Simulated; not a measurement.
# Cu4Ca4S4O4, PBE: a self-consistent calculation at fixed positions

Program: an electronic-structure code (development build), plane waves with its own PAW datasets. The cell is a known structure type with other elements put in, at an estimated volume. It was generated, and needn't be a real material.

## Input

Lengths are in Å, energies in eV and positions fractional. Keys for the starting density, mixing and convergence are left out.

```yaml
crystal:
  lattice:
    - [0.0, 6.57791905, 0.0]
    - [-1.89888205, 3.28895953, 11.48773247]
    - [1.89888205, 3.28895953, 11.48773247]
  atoms:
    - { symbol: Cu, position: [0.27992, 0.72008, 0.72008], spin: 1.0 }
    - { symbol: Cu, position: [0.77992, 0.22008, 0.22008], spin: 1.0 }
    - { symbol: Cu, position: [0.02992, 0.97008, 0.97008], spin: 1.0 }
    - { symbol: Cu, position: [0.52992, 0.47008, 0.47008], spin: 1.0 }
    - { symbol: Ca, position: [0.4798, 0.85354, 0.85353] }
    - { symbol: Ca, position: [0.9798, 0.35354, 0.35353] }
    - { symbol: Ca, position: [0.06313, 0.60353, 0.60354] }
    - { symbol: Ca, position: [0.56313, 0.10353, 0.10354] }
    - { symbol: S, position: [0.40256, 0.2641, 0.26411] }
    - { symbol: S, position: [0.90256, 0.7641, 0.76411] }
    - { symbol: S, position: [0.31923, 0.01411, 0.0141] }
    - { symbol: S, position: [0.81923, 0.51411, 0.5141] }
    - { symbol: O, position: [0.3622, 0.6378, 0.6378] }
    - { symbol: O, position: [0.8622, 0.1378, 0.1378] }
    - { symbol: O, position: [0.1122, 0.8878, 0.8878] }
    - { symbol: O, position: [0.6122, 0.3878, 0.3878] }
kpoints:
  mp_grid: { grid: [3, 5, 5], shift: [0.5, 0.5, 0.5] }
magnetization:
  spin_polarized: true
scf:
  occupations: { method: fermi_dirac }
hamiltonian:
  pseudopotentials: { kind: paw }
  xc: pbe
basis:
  ecutwfc: 420
```

## Result

- Free energy: -39659.2975 eV per cell, -2478.7061 eV per atom (its zero depends on the PAW datasets)
- Energy extrapolated to zero smearing: -39659.0498 eV per cell
- Valence electrons: 164
- k-points at the start of the run: 24
- Spin: collinear, with every site's spin moment under 0.01 μB

Electrons near each atom are the smooth valence density's integral over a sphere (radii in Å: Cu 1.40, Ca 1.40, S 1.32, O 0.95). The spheres may overlap, only waves up to 11 Å⁻¹ are summed, and the values aren't ionic charges.

| Atom | Electrons |
|---|---|
| Cu 1 | 18.64 |
| Cu 2 | 18.64 |
| Cu 3 | 18.64 |
| Cu 4 | 18.64 |
| Ca 5 | 8.52 |
| Ca 6 | 8.52 |
| Ca 7 | 8.52 |
| Ca 8 | 8.52 |
| S 9 | 5.32 |
| S 10 | 5.32 |
| S 11 | 5.32 |
| S 12 | 5.32 |
| O 13 | 5.64 |
| O 14 | 5.64 |
| O 15 | 5.64 |
| O 16 | 5.64 |

Long-wave Fourier components of the smooth valence density, as its integral over the cell times exp(-iG·r), in electrons:

| h k l | d, Å | Re | Im |
|---|---|---|---|
| 0 2 2 | 5.744 | 19.5 | 31.3 |
| 1 0 1 | 3.289 | 61.3 | 0.00 |
| 1 1 0 | 3.289 | 61.3 | 0.00 |
| 2 1 1 | 3.289 | 61.3 | 0.00 |
| 1 1 2 | 3.162 | 17.8 | -4.34 |
| 1 2 1 | 3.162 | 17.8 | -4.34 |
| 1 0 -1 | 3.162 | -17.8 | -4.34 |
| 1 -1 0 | 3.162 | -17.8 | -4.34 |
| 2 2 2 | 3.162 | -17.8 | 4.34 |
| 2 0 0 | 3.162 | 17.8 | 4.34 |
| 0 4 4 | 2.872 | 35.8 | 59.2 |
| 1 3 2 | 2.854 | 29.5 | 51.3 |
| 1 2 3 | 2.854 | 29.5 | 51.3 |
| 1 -2 -1 | 2.854 | 29.5 | -51.3 |

This state isn't known to be the ground state.
